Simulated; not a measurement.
# Be9O9, PBE +U: a self-consistent calculation at fixed positions

Program: an electronic-structure code (development build), plane waves with its own PAW datasets. The cell is a slab in vacuum. It was generated, and needn't be a real material.

## Input

Lengths are in Å, energies in eV and positions fractional. Keys for the starting density, mixing and convergence are left out.

```yaml
crystal:
  lattice:
    - [8.10555898, 0.0, 0.0]
    - [-4.05277949, 7.01961999, 0.0]
    - [0.0, 0.0, 12.0]
  atoms:
    - { symbol: Be, position: [0.008728578, 0.004364289, 0.5] }
    - { symbol: Be, position: [0.0, 0.333333333, 0.5] }
    - { symbol: Be, position: [0.0, 0.666666667, 0.5] }
    - { symbol: Be, position: [0.333333333, 0.0, 0.5] }
    - { symbol: Be, position: [0.333333333, 0.333333333, 0.5] }
    - { symbol: Be, position: [0.333333333, 0.666666667, 0.5] }
    - { symbol: Be, position: [0.662302378, 0.004364289, 0.5] }
    - { symbol: Be, position: [0.666666667, 0.333333333, 0.5] }
    - { symbol: Be, position: [0.662302378, 0.657938089, 0.5] }
    - { symbol: O, position: [0.111111111, 0.222222222, 0.5] }
    - { symbol: O, position: [0.111111111, 0.555555556, 0.5] }
    - { symbol: O, position: [0.111111111, 0.888888889, 0.5] }
    - { symbol: O, position: [0.444444444, 0.222222222, 0.5] }
    - { symbol: O, position: [0.444444444, 0.555555556, 0.5] }
    - { symbol: O, position: [0.444444444, 0.888888889, 0.5] }
    - { symbol: O, position: [0.777777778, 0.222222222, 0.5] }
    - { symbol: O, position: [0.777777778, 0.555555556, 0.5] }
    - { symbol: O, position: [0.777777778, 0.888888889, 0.5], spin: 1.0 }
kpoints:
  mp_grid: { grid: [3, 3, 1], shift: [0.0, 0.0, 0.0] }
magnetization:
  spin_polarized: true
scf:
  occupations: { method: fermi_dirac }
hamiltonian:
  pseudopotentials: { kind: paw }
  xc: pbe
  hubbard:
    projectors: all-electron-ortho-atomic
    sites: [{ species: O, l: p, u_eff: 8.45 }]
basis:
  ecutwfc: 420
total_charge: 1
```

## Result

- Free energy: -5947.3137 eV per cell, -330.4063 eV per atom (its zero depends on the PAW datasets)
- Energy extrapolated to zero smearing: -5947.3137 eV per cell
- Valence electrons: 71
- k-points at the start of the run: 3
- Spin: collinear
- Total spin moment of the cell: about 1.0 μB

Electrons near each atom are the smooth valence density's integral over a sphere (radii in Å: Be 1.31, O 0.95). The spheres may overlap, only waves up to 11 Å⁻¹ are summed, and the values aren't ionic charges. The spin moments are the program's own, from other spheres that don't overlap.

| Atom | Electrons | Spin moment, μB |
|---|---|---|
| Be 1 | 4.43 | 0.00 |
| Be 2 | 4.44 | 0.00 |
| Be 3 | 4.44 | 0.00 |
| Be 4 | 4.42 | 0.00 |
| Be 5 | 4.42 | 0.00 |
| Be 6 | 4.44 | 0.00 |
| Be 7 | 4.43 | 0.00 |
| Be 8 | 4.42 | 0.00 |
| Be 9 | 4.43 | 0.00 |
| O 10 | 5.99 | 0.00 |
| O 11 | 5.98 | 0.00 |
| O 12 | 5.99 | 0.00 |
| O 13 | 5.98 | 0.00 |
| O 14 | 5.99 | 0.00 |
| O 15 | 5.99 | 0.00 |
| O 16 | 5.99 | 0.00 |
| O 17 | 5.99 | 0.00 |
| O 18 | 5.61 | 0.67 |

Long-wave Fourier components of the smooth valence density, as its integral over the cell times exp(-iG·r), in electrons:

| h k l | d, Å | Re | Im |
|---|---|---|---|
| 0 0 1 | 12.000 | -69.0 | 0.00 |
| 0 1 0 | 7.020 | -0.46 | -0.44 |
| 1 0 0 | 7.020 | -0.15 | -0.62 |
| 1 -1 0 | 7.020 | -0.46 | -0.44 |
| 0 1 1 | 6.059 | 0.42 | 0.40 |
| 0 1 -1 | 6.059 | 0.42 | 0.40 |
| 1 0 1 | 6.059 | 0.14 | 0.56 |
| 1 0 -1 | 6.059 | 0.14 | 0.56 |
| 1 -1 1 | 6.059 | 0.42 | 0.40 |
| 1 -1 -1 | 6.059 | 0.42 | 0.40 |
| 0 0 2 | 6.000 | 63.3 | 0.00 |
| 0 1 2 | 4.561 | -0.31 | -0.30 |
| 0 1 -2 | 4.561 | -0.31 | -0.30 |
| 1 0 2 | 4.561 | -0.11 | -0.42 |

This state isn't known to be the ground state.
